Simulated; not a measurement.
# Mn2Rh4Sn2, LDA with spin-orbit coupling: a self-consistent calculation at fixed positions

Program: an electronic-structure code (development build), plane waves with its own PAW datasets. The cell matches entry 1522970 of the Crystallography Open Database, at 1.006 times its volume per atom.

## Input

Lengths are in Å, energies in eV and positions fractional. Keys for the starting density, mixing and convergence are left out.

```yaml
crystal:
  lattice:
    - [0.0, 3.1322, 3.1322]
    - [3.1322, 0.0, 3.1322]
    - [6.2644, 6.2644, 0.0]
  atoms:
    - { symbol: Mn, position: [0.0, 0.0, 0.0], spin: 4.5, spin_axis: [0.70711, 0.70711, 0.0] }
    - { symbol: Mn, position: [0.0, 0.0, 0.5], spin: 4.5, spin_axis: [0.70711, 0.70711, 0.0] }
    - { symbol: Rh, position: [0.25, 0.25, 0.125], spin: 1, spin_axis: [0.70711, 0.70711, 0.0] }
    - { symbol: Rh, position: [0.25, 0.25, 0.625], spin: 1, spin_axis: [0.70711, 0.70711, 0.0] }
    - { symbol: Rh, position: [0.75, 0.75, 0.375], spin: 1, spin_axis: [0.70711, 0.70711, 0.0] }
    - { symbol: Rh, position: [0.75, 0.75, 0.875], spin: 1, spin_axis: [0.70711, 0.70711, 0.0] }
    - { symbol: Sn, position: [0.5, 0.5, 0.25] }
    - { symbol: Sn, position: [0.5, 0.5, 0.75] }
kpoints:
  mp_grid: { grid: [5, 5, 3], shift: [0.5, 0.5, 0.5] }
magnetization:
  noncollinear: true
  spin_orbit: true
scf:
  occupations: { method: fermi_dirac, width: 0.0674 }
hamiltonian:
  pseudopotentials: { kind: paw_fr }
  xc: lda
basis:
  ecutwfc: 420
```

## Result

- Free energy: -44569.7760 eV per cell, -5571.2220 eV per atom (its zero depends on the PAW datasets)
- Energy extrapolated to zero smearing: -44569.7447 eV per cell
- Valence electrons: 126
- k-points at the start of the run: 24
- Spin: spinor wavefunctions
- Total spin moment of the cell: about (5.0, 5.0, -5.9) μB

Electrons near each atom are the smooth valence density's integral over a sphere (radii in Å: Mn 1.40, Rh 1.40, Sn 1.40). The spheres may overlap, only waves up to 11 Å⁻¹ are summed, and the values aren't ionic charges. The spin moments are the program's own, under a smooth weight round each atom that overlaps its neighbours', so an atom can show some of a neighbour's spin and they needn't add up to the total.

| Atom | Electrons | Spin moment (x, y, z), μB |
|---|---|---|
| Mn 1 | 14.37 | 1.88, 1.88, -2.23 |
| Mn 2 | 14.37 | 1.88, 1.88, -2.23 |
| Rh 3 | 16.35 | 0.19, 0.19, -0.23 |
| Rh 4 | 16.35 | 0.19, 0.19, -0.23 |
| Rh 5 | 16.35 | 0.19, 0.19, -0.23 |
| Rh 6 | 16.35 | 0.19, 0.19, -0.23 |
| Sn 7 | 12.55 | 0.00, 0.00, 0.00 |
| Sn 8 | 12.55 | 0.00, 0.00, 0.00 |

Long-wave Fourier components of the smooth valence density, as its integral over the cell times exp(-iG·r), in electrons:

| h k l | d, Å | Re | Im |
|---|---|---|---|
| 0 0 2 | 3.617 | 4.14 | 0.00 |
| 0 1 0 | 3.617 | 4.14 | 0.00 |
| 1 0 0 | 3.617 | 4.14 | 0.00 |
| 1 1 2 | 3.617 | 4.14 | 0.00 |
| 0 1 2 | 3.132 | -6.24 | 0.00 |
| 1 0 2 | 3.132 | -6.24 | 0.00 |
| 1 1 0 | 3.132 | -6.24 | 0.00 |
| 0 1 -2 | 2.215 | 59.2 | 0.00 |
| 1 0 -2 | 2.215 | 59.2 | 0.00 |
| 1 1 4 | 2.215 | 59.2 | 0.00 |
| 1 2 2 | 2.215 | 59.2 | 0.00 |
| 1 -1 0 | 2.215 | 59.2 | 0.00 |
| 2 1 2 | 2.215 | 59.2 | 0.00 |
| 0 1 4 | 1.889 | 4.53 | 0.00 |

This state isn't known to be the ground state.
